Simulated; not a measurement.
# Cl6Cs2Ti, a composed functional: a self-consistent calculation at fixed positions

Program: an electronic-structure code (development build), plane waves with its own PAW datasets. The cell is a known structure type with other elements put in, then strained and with its atoms displaced. It was generated, and needn't be a real material.

## Input

Lengths are in Å, energies in eV and positions fractional. Keys for the starting density, mixing and convergence are left out.

```yaml
crystal:
  lattice:
    - [0.055224, 5.071759, 5.0178]
    - [5.26101, -0.00934, 5.082364]
    - [5.263229, 5.138542, -0.011559]
  atoms:
    - { symbol: Cl, position: [0.709238, 0.23892, 0.269016] }
    - { symbol: Cl, position: [0.203309, 0.787897, 0.231169] }
    - { symbol: Cl, position: [0.254103, 0.762422, 0.768852] }
    - { symbol: Cl, position: [0.789446, 0.208998, 0.757206] }
    - { symbol: Cl, position: [0.200056, 0.252564, 0.755718] }
    - { symbol: Cl, position: [0.741493, 0.807045, 0.161497] }
    - { symbol: Cs, position: [0.288599, 0.221117, 0.238534] }
    - { symbol: Cs, position: [0.739891, 0.755692, 0.745756] }
    - { symbol: Ti, position: [0.062444, 0.976332, 0.986546] }
kpoints:
  mp_grid: { grid: [3, 3, 3], shift: [0.0, 0.5, 0.0] }
magnetization:
  spin_polarized: false
scf:
  occupations: { method: fermi_dirac }
  lower_state_search: "off"
hamiltonian:
  pseudopotentials: { kind: paw }
  xc: { exchange: { pbe: 0.42, slater: 0.58 }, correlation: pbe }
basis:
  ecutwfc: 420
```

## Result

- Free energy: -19838.4449 eV per cell, -2204.2717 eV per atom (its zero depends on the PAW datasets)
- Energy extrapolated to zero smearing: -19838.4430 eV per cell
- Valence electrons: 72
- k-points at the start of the run: 14
- Spin: not polarised

Electrons near each atom are the smooth valence density's integral over a sphere (radii in Å: Cl 1.28, Cs 1.40, Ti 1.40). The spheres may overlap, only waves up to 11 Å⁻¹ are summed, and the values aren't ionic charges.

| Atom | Electrons |
|---|---|
| Cl 1 | 6.12 |
| Cl 2 | 6.34 |
| Cl 3 | 6.20 |
| Cl 4 | 6.16 |
| Cl 5 | 6.23 |
| Cl 6 | 6.16 |
| Cs 7 | 6.68 |
| Cs 8 | 6.67 |
| Ti 9 | 11.40 |

Long-wave Fourier components of the smooth valence density, as the integral over the cell of the density times exp(-iG·r), in electrons:

| h k l | d, Å | Re | Im |
|---|---|---|---|
| 0 0 1 | 5.957 | 14.7 | 1.74 |
| 0 1 0 | 5.954 | 17.2 | 1.00 |
| 1 1 1 | 5.937 | 14.1 | -1.28 |
| 1 0 0 | 5.854 | 10.3 | -3.01 |
| 0 1 1 | 5.234 | 8.60 | 3.60 |
| 1 0 1 | 5.109 | 8.07 | 1.60 |
| 1 1 0 | 5.055 | 8.86 | -0.55 |
| 1 1 2 | 3.677 | 6.66 | 4.44 |
| 1 2 1 | 3.655 | 7.99 | 0.97 |
| 1 -1 0 | 3.636 | 6.72 | -3.55 |
| 0 1 -1 | 3.621 | 9.72 | 5.31 |
| 1 0 -1 | 3.617 | 7.42 | -6.50 |
| 2 1 1 | 3.567 | 7.11 | -8.18 |
| 1 2 2 | 3.153 | 4.67 | 0.73 |

This state isn't known to be the ground state.
